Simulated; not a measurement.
# Te2S2I2, PBE with spin-orbit coupling: a self-consistent calculation at fixed positions

Program: an electronic-structure code (development build), plane waves with its own PAW datasets. The cell is a known structure type with other elements put in, at an estimated volume. It was generated, and needn't be a real material.

## Input

Lengths are in Å, energies in eV and positions fractional. Keys for the starting density, mixing and convergence are left out.

```yaml
crystal:
  lattice:
    - [4.574229, 0.0, 0.0]
    - [-2.287115, 3.961401, 0.0]
    - [0.0, -2.640931, 10.941804]
  atoms:
    - { symbol: Te, position: [0.3815, 0.763, 0.1445] }
    - { symbol: Te, position: [0.6185, 0.237, 0.8555] }
    - { symbol: S, position: [0.3017, 0.6034, 0.9051] }
    - { symbol: S, position: [0.6983, 0.3966, 0.0949] }
    - { symbol: I, position: [0.1159, 0.2318, 0.3477] }
    - { symbol: I, position: [0.8841, 0.7682, 0.6523] }
kpoints:
  mp_grid: { grid: [5, 5, 2], shift: [0.0, 0.0, 0.5] }
magnetization:
  noncollinear: true
  spin_orbit: true
scf:
  occupations: { method: cold, width: 0.0909 }
hamiltonian:
  pseudopotentials: { kind: paw_fr }
  xc: pbe
basis:
  ecutwfc: 420
```

## Result

- Free energy: -30800.1712 eV per cell, -5133.3619 eV per atom (its zero depends on the PAW datasets)
- Energy extrapolated to zero smearing: -30800.1708 eV per cell
- Valence electrons: 78
- k-points at the start of the run: 15
- Spin: spinor wavefunctions, with every site's spin moment under 0.01 μB

Electrons near each atom are the smooth valence density's integral over a sphere (radii in Å: Te 1.40, S 1.32, I 1.40). The spheres may overlap, only waves up to 11 Å⁻¹ are summed, and the values aren't ionic charges.

| Atom | Electrons |
|---|---|
| Te 1 | 13.87 |
| Te 2 | 13.87 |
| S 3 | 5.25 |
| S 4 | 5.25 |
| I 5 | 15.00 |
| I 6 | 15.00 |

Long-wave Fourier components of the smooth valence density, as its integral over the cell times exp(-iG·r), in electrons:

| h k l | d, Å | Re | Im |
|---|---|---|---|
| 0 0 1 | 10.942 | 9.19 | 0.00 |
| 0 0 2 | 5.471 | -12.5 | 0.00 |
| 1 0 0 | 3.933 | -0.55 | 0.00 |
| 1 -1 0 | 3.933 | -0.55 | 0.00 |
| 0 1 -1 | 3.933 | -0.55 | 0.00 |
| 1 0 -1 | 3.851 | -1.13 | 0.00 |
| 1 -1 1 | 3.851 | -1.13 | 0.00 |
| 0 1 0 | 3.851 | -1.12 | 0.00 |
| 0 0 3 | 3.647 | 1.55 | 0.00 |
| 1 0 1 | 3.567 | -41.6 | 0.00 |
| 0 1 -2 | 3.567 | -41.6 | 0.00 |
| 1 -1 -1 | 3.567 | -41.6 | 0.00 |
| 1 0 -2 | 3.392 | -8.71 | 0.00 |
| 0 1 1 | 3.392 | -8.72 | 0.00 |

This state isn't known to be the ground state.
